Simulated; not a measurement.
# I6, PBE0: a self-consistent calculation at fixed positions

Program: an electronic-structure code (development build), plane waves with its own PAW datasets. The cell is a known structure type with other elements put in, then strained and with its atoms displaced. It was generated, and needn't be a real material.

## Input

Lengths are in Å, energies in eV and positions fractional. Keys for the starting density, mixing and convergence are left out.

```yaml
crystal:
  lattice:
    - [4.40054, 0.051461, 0.213698]
    - [-2.155703, 3.714139, -0.186335]
    - [0.688974, -0.295913, 14.44732]
  atoms:
    - { symbol: I, position: [0.377983, 0.706879, 0.998712] }
    - { symbol: I, position: [0.663075, 0.333673, 0.500338] }
    - { symbol: I, position: [0.329526, 0.650285, 0.376168] }
    - { symbol: I, position: [0.648017, 0.308563, 0.873033] }
    - { symbol: I, position: [0.993649, 0.003038, 0.626005] }
    - { symbol: I, position: [0.968295, 0.002625, 0.12758] }
kpoints:
  mp_grid: { grid: [3, 3, 1], shift: [0, 0, 0] }
magnetization:
  spin_polarized: false
scf:
  occupations: { method: methfessel_paxton, width: 0.0471 }
hamiltonian:
  pseudopotentials: { kind: paw }
  xc: pbe0
basis:
  ecutwfc: 420
```

## Result

The hybrid ran on the mesh above. Its free energy and density were then corrected to a 5×5×2 mesh, by adding the change that a PBE run showed between the two meshes.

- Free energy: -45094.6564 eV per cell, -7515.7761 eV per atom (its zero depends on the PAW datasets)
- Valence electrons: 102
- k-points at the start of the run: 5
- Spin: not polarised

Electrons near each atom are the smooth valence density's integral over a sphere (radii in Å: I 1.40). The spheres may overlap, only waves up to 11 Å⁻¹ are summed, and the values aren't ionic charges.

| Atom | Electrons |
|---|---|
| I 1 | 14.97 |
| I 2 | 14.95 |
| I 3 | 15.01 |
| I 4 | 15.01 |
| I 5 | 15.02 |
| I 6 | 15.02 |

Long-wave Fourier components of the smooth valence density, as its integral over the cell times exp(-iG·r), in electrons:

| h k l | d, Å | Re | Im |
|---|---|---|---|
| 0 0 1 | 14.387 | -0.35 | 0.27 |
| 0 0 2 | 7.193 | 29.5 | 0.14 |
| 0 0 3 | 4.796 | -0.82 | 0.14 |
| 1 0 0 | 3.826 | -3.85 | 3.75 |
| 1 0 1 | 3.756 | -16.2 | -3.95 |
| 1 -1 0 | 3.738 | 0.77 | 3.80 |
| 0 1 0 | 3.736 | 3.45 | -0.69 |
| 1 -1 1 | 3.714 | 14.9 | 6.32 |
| 0 1 -1 | 3.655 | -9.83 | 5.16 |
| 1 0 -1 | 3.642 | 9.08 | -1.80 |
| 0 0 4 | 3.597 | -23.3 | 1.12 |
| 0 1 1 | 3.579 | 18.7 | 8.47 |
| 1 -1 -1 | 3.530 | -16.3 | 8.03 |
| 1 0 2 | 3.469 | -10.5 | -33.1 |

This state isn't known to be the ground state.
